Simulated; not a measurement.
# Si2Au2Lu, r2SCAN: a self-consistent calculation at fixed positions

Program: an electronic-structure code (development build), plane waves with its own PAW datasets. The cell is a known structure type with other elements put in, at an estimated volume. It was generated, and needn't be a real material.

## Input

Lengths are in Å, energies in eV and positions fractional. Keys for the starting density, mixing and convergence are left out.

```yaml
crystal:
  lattice:
    - [0.0, 4.189426, 0.0]
    - [4.189426, 0.0, 0.0]
    - [2.094713, 2.094713, -5.093291]
  atoms:
    - { symbol: Si, position: [0.375, 0.375, 0.25] }
    - { symbol: Si, position: [0.625, 0.625, 0.75] }
    - { symbol: Au, position: [0.75, 0.25, 0.5] }
    - { symbol: Au, position: [0.25, 0.75, 0.5] }
    - { symbol: Lu, position: [0.0, 0.0, 0.0] }
kpoints:
  mp_grid: { grid: [5, 5, 4], shift: [0.0, 0.0, 0.5] }
magnetization:
  spin_polarized: false
scf:
  occupations: { method: fermi_dirac, width: 0.1378 }
  lower_state_search: "off"
hamiltonian:
  pseudopotentials: { kind: paw }
  xc: r2scan
basis:
  ecutwfc: 500
```

## Result

- Free energy: -42350.8754 eV per cell, -8470.1751 eV per atom (its zero depends on the PAW datasets)
- Energy extrapolated to zero smearing: -42350.8523 eV per cell
- Valence electrons: 71
- k-points at the start of the run: 30
- Spin: not polarised

Electrons near each atom are the smooth valence density's integral over a sphere (radii in Å: Si 1.40, Au 1.40, Lu 1.40). The spheres may overlap, only waves up to 11 Å⁻¹ are summed, and the values aren't ionic charges.

| Atom | Electrons |
|---|---|
| Si 1 | 3.73 |
| Si 2 | 3.73 |
| Au 3 | 18.24 |
| Au 4 | 18.24 |
| Lu 5 | 22.73 |

Long-wave Fourier components of the smooth valence density, as its integral over the cell times exp(-iG·r), in electrons:

| h k l | d, Å | Re | Im |
|---|---|---|---|
| 0 0 1 | 5.093 | -10.3 | 0.00 |
| 0 1 0 | 3.874 | 16.8 | 0.00 |
| 0 1 1 | 3.874 | 16.8 | 0.00 |
| 1 0 0 | 3.874 | 16.8 | 0.00 |
| 1 0 1 | 3.874 | 16.8 | 0.00 |
| 1 1 1 | 2.962 | -4.21 | 0.00 |
| 1 -1 0 | 2.962 | -4.21 | 0.00 |
| 0 1 2 | 2.638 | 16.7 | 0.00 |
| 0 1 -1 | 2.638 | 16.7 | 0.00 |
| 1 0 2 | 2.638 | 16.7 | 0.00 |
| 1 0 -1 | 2.638 | 16.7 | 0.00 |
| 1 1 0 | 2.561 | 35.4 | 0.00 |
| 1 1 2 | 2.561 | 35.4 | 0.00 |
| 1 -1 1 | 2.561 | 35.4 | 0.00 |

This state isn't known to be the ground state.
